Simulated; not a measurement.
# V2Ca6C6, a composed functional: a self-consistent calculation at fixed positions

Program: an electronic-structure code (development build), plane waves with its own PAW datasets. The cell is a known structure type with other elements put in, at an estimated volume. It was generated, and needn't be a real material.

## Input

Lengths are in Å, energies in eV and positions fractional. Keys for the starting density, mixing and convergence are left out.

```yaml
crystal:
  lattice:
    - [6.66352, 0.0, 0.0]
    - [0.0, 5.023681, 0.0]
    - [1.285731, 0.0, 6.54133]
  atoms:
    - { symbol: V, position: [0.8028, 0.25, 0.3028] }
    - { symbol: V, position: [0.1972, 0.75, 0.6972] }
    - { symbol: Ca, position: [0.3915, 0.25, 0.8915] }
    - { symbol: Ca, position: [0.6085, 0.75, 0.1085] }
    - { symbol: Ca, position: [0.9021, 0.25, 0.8297] }
    - { symbol: Ca, position: [0.0979, 0.75, 0.1703] }
    - { symbol: Ca, position: [0.3298, 0.25, 0.4022] }
    - { symbol: Ca, position: [0.6702, 0.75, 0.5978] }
    - { symbol: C, position: [0.6268, 0.25, 0.1271] }
    - { symbol: C, position: [0.3732, 0.75, 0.8729] }
    - { symbol: C, position: [0.318, 0.75, 0.4315] }
    - { symbol: C, position: [0.682, 0.25, 0.5685] }
    - { symbol: C, position: [0.9317, 0.75, 0.8159] }
    - { symbol: C, position: [0.0683, 0.25, 0.1841] }
kpoints:
  mp_grid: { grid: [3, 4, 3], shift: [0.5, 0.0, 0.5] }
magnetization:
  spin_polarized: false
scf:
  occupations: { method: fermi_dirac }
  lower_state_search: "off"
hamiltonian:
  pseudopotentials: { kind: paw }
  xc: { exchange: r2scan, correlation: pbesol }
basis:
  ecutwfc: 500
```

## Result

- Free energy: -18302.7274 eV per cell, -1307.3377 eV per atom (its zero depends on the PAW datasets)
- Energy extrapolated to zero smearing: -18302.5312 eV per cell
- Valence electrons: 110
- k-points at the start of the run: 15
- Spin: not polarised

Electrons near each atom are the smooth valence density's integral over a sphere (radii in Å: V 1.40, Ca 1.40, C 1.06). The spheres may overlap, only waves up to 11 Å⁻¹ are summed, and the values aren't ionic charges.

| Atom | Electrons |
|---|---|
| V 1 | 13.50 |
| V 2 | 13.50 |
| Ca 3 | 8.69 |
| Ca 4 | 8.69 |
| Ca 5 | 8.64 |
| Ca 6 | 8.64 |
| Ca 7 | 8.65 |
| Ca 8 | 8.65 |
| C 9 | 3.90 |
| C 10 | 3.90 |
| C 11 | 3.81 |
| C 12 | 3.81 |
| C 13 | 3.82 |
| C 14 | 3.82 |

Long-wave Fourier components of the smooth valence density, as its integral over the cell times exp(-iG·r), in electrons:

| h k l | d, Å | Re | Im |
|---|---|---|---|
| 0 0 1 | 6.541 | 1.45 | 0.00 |
| 1 0 0 | 6.538 | -1.57 | 0.00 |
| 1 0 1 | 5.147 | 10.3 | 0.00 |
| 1 0 -1 | 4.234 | -5.41 | 0.00 |
| 0 1 1 | 3.984 | -13.7 | 0.00 |
| 0 1 -1 | 3.984 | 13.7 | 0.00 |
| 1 1 0 | 3.984 | 13.6 | 0.00 |
| 1 -1 0 | 3.984 | -13.6 | 0.00 |
| 1 1 1 | 3.595 | -4.48 | 0.00 |
| 1 -1 1 | 3.595 | 4.48 | 0.00 |
| 0 0 2 | 3.271 | -13.9 | 0.00 |
| 2 0 0 | 3.269 | -13.7 | 0.00 |
| 1 1 -1 | 3.237 | 0.05 | 0.00 |
| 1 -1 -1 | 3.237 | -0.05 | 0.00 |

This state isn't known to be the ground state.
